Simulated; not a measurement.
# Cs2Er2Co2Te6, r2SCAN: a self-consistent calculation at fixed positions

Program: an electronic-structure code (development build), plane waves with its own PAW datasets. The cell is a known structure type with other elements put in, at an estimated volume. It was generated, and needn't be a real material.

## Input

Lengths are in Å, energies in eV and positions fractional. Keys for the starting density, mixing and convergence are left out.

```yaml
crystal:
  lattice:
    - [4.455015, 0.0, 0.0]
    - [2.227507, -8.304095, 0.0]
    - [0.0, 0.0, -11.825292]
  atoms:
    - { symbol: Cs, position: [0.7429, 0.5142, 0.75] }
    - { symbol: Cs, position: [0.2571, 0.4858, 0.25] }
    - { symbol: Er, position: [0.0, 0.0, 0.0], spin: 3.0 }
    - { symbol: Er, position: [0.0, 0.0, 0.5], spin: -3.0 }
    - { symbol: Co, position: [0.45998, 0.08004, 0.75], spin: 3.0 }
    - { symbol: Co, position: [0.54002, 0.91996, 0.25], spin: -3.0 }
    - { symbol: Te, position: [0.3746, 0.2508, 0.9381] }
    - { symbol: Te, position: [0.6254, 0.7492, 0.4381] }
    - { symbol: Te, position: [0.6254, 0.7492, 0.0619] }
    - { symbol: Te, position: [0.3746, 0.2508, 0.5619] }
    - { symbol: Te, position: [0.05888, 0.88224, 0.75] }
    - { symbol: Te, position: [0.94112, 0.11776, 0.25] }
kpoints:
  mp_grid: { grid: [4, 2, 2], shift: [0.5, 0.0, 0.0] }
magnetization:
  spin_polarized: true
scf:
  occupations: { method: gaussian, width: 0.013 }
hamiltonian:
  pseudopotentials: { kind: paw }
  xc: r2scan
basis:
  ecutwfc: 500
```

## Result

- Free energy: -87816.1075 eV per cell, -7318.0090 eV per atom (its zero depends on the PAW datasets)
- Energy extrapolated to zero smearing: -87816.1075 eV per cell
- Valence electrons: 192
- k-points at the start of the run: 8
- Spin: collinear
- Total spin moment of the cell: about 0.0 μB

Electrons near each atom are the smooth valence density's integral over a sphere (radii in Å: Cs 1.40, Er 1.40, Co 1.39, Te 1.40). The spheres may overlap, only waves up to 11 Å⁻¹ are summed, and the values aren't ionic charges. The spin moments are the program's own, from other spheres that don't overlap.

| Atom | Electrons | Spin moment, μB |
|---|---|---|
| Cs 1 | 6.69 | 0.01 |
| Cs 2 | 6.69 | -0.01 |
| Er 3 | 19.68 | 2.91 |
| Er 4 | 19.68 | -2.91 |
| Co 5 | 16.10 | 2.38 |
| Co 6 | 16.10 | -2.38 |
| Te 7 | 14.20 | 0.04 |
| Te 8 | 14.20 | -0.04 |
| Te 9 | 14.20 | -0.03 |
| Te 10 | 14.20 | 0.03 |
| Te 11 | 14.21 | 0.06 |
| Te 12 | 14.21 | -0.06 |

Long-wave Fourier components of the smooth valence density, as its integral over the cell times exp(-iG·r), in electrons:

| h k l | d, Å | Re | Im |
|---|---|---|---|
| 0 1 0 | 8.304 | 75.6 | 0.00 |
| 0 1 1 | 6.796 | 16.5 | 0.00 |
| 0 1 -1 | 6.796 | -16.5 | 0.00 |
| 0 0 2 | 5.913 | 6.15 | 0.00 |
| 0 1 2 | 4.816 | 2.05 | 0.00 |
| 0 1 -2 | 4.816 | 2.04 | 0.00 |
| 1 1 0 | 4.303 | -5.47 | 0.00 |
| 1 0 0 | 4.303 | -5.47 | 0.00 |
| 0 2 0 | 4.152 | 13.2 | 0.00 |
| 1 0 1 | 4.043 | 18.7 | 0.00 |
| 1 0 -1 | 4.043 | -18.7 | 0.00 |
| 1 1 1 | 4.043 | -18.7 | 0.00 |
| 1 1 -1 | 4.043 | 18.7 | 0.00 |
| 0 2 1 | 3.918 | 2.11 | 0.00 |

This state isn't known to be the ground state. An open f shell has many self-consistent states, and a run often ends in a higher one.
